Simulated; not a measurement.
# Li4S2O8, PBE: a self-consistent calculation at fixed positions

Program: an electronic-structure code (development build), plane waves with its own PAW datasets. The cell is strained, with displaced atoms. It was generated, and needn't be a real material.

## Input

Lengths are in Å, energies in eV and positions fractional. Keys for the starting density, mixing and convergence are left out.

```yaml
crystal:
  lattice:
    - [2.66032, 3.909746, 0.0112]
    - [2.67673, -3.920804, -0.060028]
    - [0.055076, -0.054139, -6.124747]
  atoms:
    - { symbol: Li, position: [0.456854, 0.460676, 0.999643] }
    - { symbol: Li, position: [0.510497, 0.494121, 0.496999] }
    - { symbol: Li, position: [0.199786, 0.773253, 0.737505] }
    - { symbol: Li, position: [0.821556, 0.18985, 0.263596] }
    - { symbol: S, position: [0.859756, 0.131737, 0.759704] }
    - { symbol: S, position: [0.125644, 0.874814, 0.259768] }
    - { symbol: O, position: [0.231818, 0.760956, 0.449398] }
    - { symbol: O, position: [0.755257, 0.231211, 0.948965] }
    - { symbol: O, position: [0.725432, 0.23763, 0.54913] }
    - { symbol: O, position: [0.250436, 0.724652, 0.042956] }
    - { symbol: O, position: [0.756735, 0.840205, 0.752072] }
    - { symbol: O, position: [0.26966, 0.178608, 0.248706] }
    - { symbol: O, position: [0.816351, 0.754369, 0.249951] }
    - { symbol: O, position: [0.174082, 0.254117, 0.730789] }
kpoints:
  mp_grid: { grid: [4, 4, 3], shift: [0.5, 0.0, 0.0] }
magnetization:
  spin_polarized: false
scf:
  occupations: { method: fermi_dirac }
  lower_state_search: "off"
hamiltonian:
  pseudopotentials: { kind: paw }
  xc: pbe
basis:
  ecutwfc: 420
```

## Result

- Free energy: -7163.5056 eV per cell, -511.6790 eV per atom (its zero depends on the PAW datasets)
- Energy extrapolated to zero smearing: -7163.5056 eV per cell
- Valence electrons: 72
- k-points at the start of the run: 24
- Spin: not polarised

Electrons near each atom are the smooth valence density's integral over a sphere (radii in Å: Li 1.40, S 1.32, O 0.95). The spheres may overlap, only waves up to 11 Å⁻¹ are summed, and the values aren't ionic charges.

| Atom | Electrons |
|---|---|
| Li 1 | 3.40 |
| Li 2 | 3.33 |
| Li 3 | 3.63 |
| Li 4 | 3.55 |
| S 5 | 11.66 |
| S 6 | 10.94 |
| O 7 | 6.07 |
| O 8 | 6.07 |
| O 9 | 5.91 |
| O 10 | 5.75 |
| O 11 | 6.29 |
| O 12 | 6.18 |
| O 13 | 6.14 |
| O 14 | 6.12 |

Long-wave Fourier components of the smooth valence density, as the integral over the cell of the density times exp(-iG·r), in electrons:

| h k l | d, Å | Re | Im |
|---|---|---|---|
| 0 0 1 | 6.123 | -0.89 | 0.20 |
| 0 1 0 | 4.418 | 7.55 | -0.91 |
| 1 0 0 | 4.402 | 6.30 | -0.21 |
| 1 -1 0 | 3.915 | -2.13 | 1.04 |
| 0 1 1 | 3.626 | 6.75 | 0.27 |
| 1 0 1 | 3.582 | -7.53 | 0.29 |
| 1 0 -1 | 3.566 | 7.48 | -0.33 |
| 0 1 -1 | 3.541 | -8.34 | -0.07 |
| 1 -1 -1 | 3.325 | 11.9 | 4.05 |
| 1 -1 1 | 3.272 | -12.1 | 1.78 |
| 0 0 2 | 3.062 | -7.45 | 0.06 |
| 1 1 0 | 2.668 | 11.8 | 4.31 |
| 0 1 2 | 2.546 | -11.0 | 0.67 |
| 1 0 2 | 2.519 | -11.2 | -0.22 |

This state isn't known to be the ground state.
